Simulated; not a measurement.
# CaMg2As2, BLYP: a self-consistent calculation at fixed positions

Program: an electronic-structure code (development build), plane waves with its own PAW datasets. The cell matches entry 7221199 of the Crystallography Open Database, at 1.019 times its volume per atom.

## Input

Lengths are in Å, energies in eV and positions fractional. Keys for the starting density, mixing and convergence are left out.

```yaml
crystal:
  lattice:
    - [2.18362, 3.782141, 0.0]
    - [-2.18362, 3.782141, 0.0]
    - [0.0, 0.0, 7.174752]
  atoms:
    - { symbol: Ca, position: [0.0, 0.0, 0.0] }
    - { symbol: Mg, position: [0.3333, 0.3334, 0.6342] }
    - { symbol: Mg, position: [0.6667, 0.6666, 0.3658] }
    - { symbol: As, position: [0.3333, 0.3334, 0.2507] }
    - { symbol: As, position: [0.6667, 0.6666, 0.7493] }
kpoints:
  mp_grid: { grid: [5, 5, 3], shift: [0.0, 0.0, 0.0] }
magnetization:
  spin_polarized: false
scf:
  occupations: { method: fermi_dirac }
  lower_state_search: "off"
hamiltonian:
  pseudopotentials: { kind: paw }
  xc: blyp
basis:
  ecutwfc: 420
```

## Result

- Free energy: -15415.0138 eV per cell, -3083.0028 eV per atom (its zero depends on the PAW datasets)
- Energy extrapolated to zero smearing: -15415.0137 eV per cell
- Valence electrons: 60
- k-points at the start of the run: 24
- Spin: not polarised

Electrons near each atom are the smooth valence density's integral over a sphere (radii in Å: Ca 1.40, Mg 1.40, As 1.40). The spheres may overlap, only waves up to 11 Å⁻¹ are summed, and the values aren't ionic charges.

| Atom | Electrons |
|---|---|
| Ca 1 | 8.41 |
| Mg 2 | 8.99 |
| Mg 3 | 8.99 |
| As 4 | 14.25 |
| As 5 | 14.25 |

Long-wave Fourier components of the smooth valence density, as its integral over the cell times exp(-iG·r), in electrons:

| h k l | d, Å | Re | Im |
|---|---|---|---|
| 0 0 1 | 7.175 | -3.61 | 0.00 |
| 1 0 0 | 3.782 | -12.8 | 0.00 |
| 1 1 0 | 3.782 | -12.8 | 0.00 |
| 0 1 0 | 3.782 | -12.8 | 0.00 |
| 0 0 2 | 3.587 | -18.0 | 0.00 |
| 1 0 1 | 3.346 | 1.79 | 0.00 |
| 1 0 -1 | 3.346 | 20.4 | 0.00 |
| 1 1 1 | 3.346 | 20.4 | 0.00 |
| 1 1 -1 | 3.346 | 1.79 | 0.00 |
| 0 1 1 | 3.346 | 1.80 | 0.00 |
| 0 1 -1 | 3.346 | 20.4 | 0.00 |
| 1 0 2 | 2.603 | 3.52 | 0.00 |
| 1 0 -2 | 2.603 | 26.1 | 0.00 |
| 1 1 2 | 2.603 | 26.1 | 0.00 |

This state isn't known to be the ground state.
